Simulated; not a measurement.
# InLi2AuSc4Te4, a composed functional: a self-consistent calculation at fixed positions

Program: an electronic-structure code (development build), plane waves with its own PAW datasets. The cell is a stack of two films. It was generated, and needn't be a real material.

## Input

Lengths are in Å, energies in eV and positions fractional. Keys for the starting density, mixing and convergence are left out.

```yaml
crystal:
  lattice:
    - [4.324306, -0.04476, -0.060388]
    - [0.067963, -6.56434, 0.011992]
    - [-0.136644, -0.017871, 9.771349]
  atoms:
    - { symbol: In, position: [0.21222, 0.72529, 0.113412] }
    - { symbol: Li, position: [0.716679, 0.974741, 0.111259] }
    - { symbol: Au, position: [0.738505, 0.466282, 0.122894] }
    - { symbol: Li, position: [0.222807, 0.234495, 0.117865] }
    - { symbol: Sc, position: [0.918931, 0.525275, 0.55785] }
    - { symbol: Sc, position: [0.433618, 0.519822, 0.901347] }
    - { symbol: Sc, position: [0.925692, 0.018634, 0.555475] }
    - { symbol: Sc, position: [0.427632, 0.003784, 0.899962] }
    - { symbol: Te, position: [0.435682, 0.765697, 0.435994] }
    - { symbol: Te, position: [0.926168, 0.760246, 0.784578] }
    - { symbol: Te, position: [0.943204, 0.262103, 0.312764] }
    - { symbol: Te, position: [0.452559, 0.266783, 0.673096] }
kpoints:
  mp_grid: { grid: [4, 3, 2], shift: [0.5, 0.5, 0.5] }
magnetization:
  spin_polarized: false
scf:
  occupations: { method: methfessel_paxton, width: 0.1976 }
  lower_state_search: "off"
hamiltonian:
  pseudopotentials: { kind: paw }
  xc:
    exchange: { pbe: { weight: 1.0, kappa: 0.845, mu: 0.1461 } }
    correlation: pbe
basis:
  ecutwfc: 420
```

## Result

- Free energy: -55091.9550 eV per cell, -4590.9963 eV per atom (its zero depends on the PAW datasets)
- Energy extrapolated to zero smearing: -55091.9537 eV per cell
- Valence electrons: 146
- k-points at the start of the run: 12
- Spin: not polarised

Electrons near each atom are the smooth valence density's integral over a sphere (radii in Å: In 1.40, Li 1.40, Au 1.40, Sc 1.40, Te 1.40). The spheres may overlap, only waves up to 11 Å⁻¹ are summed, and the values aren't ionic charges.

| Atom | Electrons |
|---|---|
| In 1 | 11.61 |
| Li 2 | 2.80 |
| Au 3 | 18.11 |
| Li 4 | 3.18 |
| Sc 5 | 9.61 |
| Sc 6 | 9.76 |
| Sc 7 | 9.58 |
| Sc 8 | 9.59 |
| Te 9 | 14.18 |
| Te 10 | 14.34 |
| Te 11 | 14.38 |
| Te 12 | 14.31 |

Long-wave Fourier components of the smooth valence density, as its integral over the cell times exp(-iG·r), in electrons:

| h k l | d, Å | Re | Im |
|---|---|---|---|
| 0 0 1 | 9.768 | 0.43 | 3.04 |
| 0 1 0 | 6.563 | -15.8 | 6.78 |
| 0 1 1 | 5.458 | -16.6 | 16.8 |
| 0 1 -1 | 5.438 | -4.79 | -4.07 |
| 0 0 2 | 4.884 | 2.14 | -12.2 |
| 1 0 0 | 4.322 | 0.12 | 7.38 |
| 1 0 -1 | 3.994 | -15.4 | 6.22 |
| 0 1 2 | 3.926 | -9.21 | 28.4 |
| 1 0 1 | 3.912 | -5.22 | -12.9 |
| 0 1 -2 | 3.911 | 11.6 | -0.97 |
| 1 1 0 | 3.645 | 9.60 | -9.52 |
| 1 -1 0 | 3.576 | -8.43 | -11.8 |
| 1 1 -1 | 3.439 | 40.0 | 19.4 |
| 1 1 1 | 3.391 | -33.7 | -11.3 |

This state isn't known to be the ground state.
